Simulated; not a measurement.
# SO4ZnAu, r2SCAN: a self-consistent calculation at fixed positions

Program: an electronic-structure code (development build), plane waves with its own PAW datasets. The cell is a crystal's, with a point defect. It was generated, and needn't be a real material.

## Input

Lengths are in Å, energies in eV and positions fractional. Keys for the starting density, mixing and convergence are left out.

```yaml
crystal:
  lattice:
    - [-0.013877, 3.982279, 3.944618]
    - [3.953835, -0.021792, 3.952534]
    - [3.946006, 3.982366, -0.013963]
  atoms:
    - { symbol: S, position: [0.998201, 0.005899, 0.000602] }
    - { symbol: O, position: [0.887338, 0.884817, 0.873645] }
    - { symbol: O, position: [0.881478, 0.878179, 0.362092] }
    - { symbol: O, position: [0.35929, 0.883453, 0.87963] }
    - { symbol: O, position: [0.867265, 0.356365, 0.883866] }
    - { symbol: Zn, position: [0.738375, 0.756395, 0.748159] }
    - { symbol: Au, position: [0.342166, 0.376274, 0.939883] }
kpoints:
  mp_grid: { grid: [4, 4, 4], shift: [0.5, 0.5, 0.5] }
magnetization:
  spin_polarized: false
scf:
  occupations: { method: fermi_dirac, width: 0.0233 }
  lower_state_search: "off"
hamiltonian:
  pseudopotentials: { kind: paw }
  xc: r2scan
basis:
  ecutwfc: 500
```

## Result

- Free energy: -19661.5263 eV per cell, -2808.7895 eV per atom (its zero depends on the PAW datasets)
- Energy extrapolated to zero smearing: -19661.5249 eV per cell
- Valence electrons: 61
- k-points at the start of the run: 32
- Spin: not polarised

Electrons near each atom are the smooth valence density's integral over a sphere (radii in Å: S 1.32, O 0.95, Zn 1.40, Au 1.40). The spheres may overlap, only waves up to 11 Å⁻¹ are summed, and the values aren't ionic charges.

| Atom | Electrons |
|---|---|
| S 1 | 7.37 |
| O 2 | 5.78 |
| O 3 | 5.79 |
| O 4 | 5.82 |
| O 5 | 5.80 |
| Zn 6 | 12.77 |
| Au 7 | 17.64 |

Long-wave Fourier components of the smooth valence density, as its integral over the cell times exp(-iG·r), in electrons:

| h k l | d, Å | Re | Im |
|---|---|---|---|
| 0 1 0 | 4.597 | 1.69 | 5.57 |
| 0 0 1 | 4.585 | 25.8 | 22.4 |
| 1 0 0 | 4.585 | 2.76 | 3.95 |
| 1 1 1 | 4.563 | 4.35 | -3.61 |
| 1 0 1 | 3.993 | -8.07 | -14.9 |
| 0 1 1 | 3.957 | -10.6 | -12.9 |
| 1 1 0 | 3.955 | -6.90 | 13.6 |
| 1 -1 0 | 2.818 | 20.8 | 2.89 |
| 0 1 -1 | 2.818 | -0.31 | -5.52 |
| 1 1 2 | 2.803 | 0.83 | 7.05 |
| 2 1 1 | 2.803 | 21.0 | 1.86 |
| 1 0 -1 | 2.800 | 0.80 | -5.78 |
| 1 2 1 | 2.795 | 20.9 | -2.78 |
| 1 -1 1 | 2.411 | 3.13 | 7.19 |

This state isn't known to be the ground state.
